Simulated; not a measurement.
# HfO2, r2SCAN: a self-consistent calculation at fixed positions

Program: an electronic-structure code (development build), plane waves with its own PAW datasets. The system is an isolated atom, molecule or cluster in a periodic box.

## Input

Lengths are in Å, energies in eV and positions fractional. Keys for the starting density, mixing and convergence are left out.

```yaml
crystal:
  lattice:
    - [10.880951, 0.0, 0.0]
    - [0.0, 10.880951, 0.0]
    - [0.0, 0.0, 10.880951]
  atoms:
    - { symbol: Hf, position: [0.5, 0.5, 0.5] }
    - { symbol: O, position: [0.666254737, 0.5, 0.615335985] }
    - { symbol: O, position: [0.333745263, 0.5, 0.615335985] }
kpoints:
  mp_grid: { grid: [1, 1, 1], shift: [0.0, 0.0, 0.0] }
magnetization:
  spin_polarized: false
scf:
  occupations: { method: fermi_dirac, width: 0.0248 }
  lower_state_search: "off"
hamiltonian:
  pseudopotentials: { kind: paw }
  xc: r2scan
basis:
  ecutwfc: 500
```

## Result

- Free energy: -16862.9201 eV per cell, -5620.9734 eV per atom (its zero depends on the PAW datasets)
- Energy extrapolated to zero smearing: -16862.9201 eV per cell
- Valence electrons: 38
- k-points at the start of the run: 1
- Spin: not polarised

Electrons near each atom are the smooth valence density's integral over a sphere (radii in Å: Hf 1.40, O 0.95). The spheres may overlap, only waves up to 11 Å⁻¹ are summed, and the values aren't ionic charges.

| Atom | Electrons |
|---|---|
| Hf 1 | 23.63 |
| O 2 | 5.38 |
| O 3 | 5.38 |

Long-wave Fourier components of the smooth valence density, as its integral over the cell times exp(-iG·r), in electrons:

| h k l | d, Å | Re | Im |
|---|---|---|---|
| 0 0 1 | 10.881 | -33.6 | 8.63 |
| 0 1 0 | 10.881 | -36.9 | 0.00 |
| 1 0 0 | 10.881 | -30.4 | 0.00 |
| 0 1 1 | 7.694 | 32.6 | -8.32 |
| 0 1 -1 | 7.694 | 32.6 | 8.32 |
| 1 0 1 | 7.694 | 27.9 | -4.31 |
| 1 0 -1 | 7.694 | 27.9 | 4.31 |
| 1 1 0 | 7.694 | 29.5 | 0.00 |
| 1 -1 0 | 7.694 | 29.5 | 0.00 |
| 1 1 1 | 6.282 | -27.1 | 4.15 |
| 1 1 -1 | 6.282 | -27.1 | -4.15 |
| 1 -1 1 | 6.282 | -27.1 | 4.15 |
| 1 -1 -1 | 6.282 | -27.1 | -4.15 |
| 0 0 2 | 5.441 | 23.4 | -11.8 |

This state isn't known to be the ground state.
